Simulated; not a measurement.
# CuHg2Ti, PBE with spin-orbit coupling: a self-consistent calculation at fixed positions

Program: an electronic-structure code (development build), plane waves with its own PAW datasets. The cell is strained, with displaced atoms. It was generated, and needn't be a real material.

## Input

Lengths are in Å, energies in eV and positions fractional. Keys for the starting density, mixing and convergence are left out.

```yaml
crystal:
  lattice:
    - [-0.042764, 2.997947, 2.979537]
    - [3.196908, -0.093447, 3.03022]
    - [3.118634, 2.970356, -0.015172]
  atoms:
    - { symbol: Cu, position: [0.468054, 0.524185, 0.495283] }
    - { symbol: Hg, position: [0.716906, 0.741273, 0.764422] }
    - { symbol: Hg, position: [0.995062, 0.983717, 0.981532] }
    - { symbol: Ti, position: [0.270113, 0.237741, 0.239949] }
kpoints:
  mp_grid: { grid: [5, 5, 5], shift: [0.0, 0.0, 0.0] }
magnetization:
  noncollinear: true
  spin_orbit: true
scf:
  occupations: { method: fermi_dirac }
hamiltonian:
  pseudopotentials: { kind: paw_fr }
  xc: pbe
basis:
  ecutwfc: 420
```

## Result

- Free energy: -36831.5358 eV per cell, -9207.8839 eV per atom (its zero depends on the PAW datasets)
- Energy extrapolated to zero smearing: -36831.5006 eV per cell
- Valence electrons: 71
- k-points at the start of the run: 63
- Spin: spinor wavefunctions, with every site's spin moment under 0.01 μB

Electrons near each atom are the smooth valence density's integral over a sphere (radii in Å: Cu 1.40, Hg 1.40, Ti 1.40). The spheres may overlap, only waves up to 11 Å⁻¹ are summed, and the values aren't ionic charges.

| Atom | Electrons |
|---|---|
| Cu 1 | 18.89 |
| Hg 2 | 19.09 |
| Hg 3 | 19.15 |
| Ti 4 | 11.17 |

Long-wave Fourier components of the smooth valence density, as its integral over the cell times exp(-iG·r), in electrons:

| h k l | d, Å | Re | Im |
|---|---|---|---|
| 0 1 0 | 3.632 | -1.45 | 9.76 |
| 1 0 0 | 3.551 | -5.17 | 2.95 |
| 0 0 1 | 3.514 | 0.17 | 6.94 |
| 1 1 1 | 3.488 | 0.35 | -3.37 |
| 0 1 1 | 3.177 | 6.95 | 0.39 |
| 1 0 1 | 3.029 | 6.87 | 4.22 |
| 1 1 0 | 3.012 | 7.60 | -0.49 |
| 1 -1 0 | 2.236 | 35.0 | 3.89 |
| 1 2 1 | 2.198 | 34.5 | 4.64 |
| 1 0 -1 | 2.174 | 34.2 | 2.88 |
| 0 1 -1 | 2.159 | 34.3 | -0.97 |
| 1 1 2 | 2.151 | 33.7 | 5.47 |
| 2 1 1 | 2.113 | 32.3 | 8.11 |
| 0 2 1 | 1.929 | -4.60 | 2.55 |

This state isn't known to be the ground state.
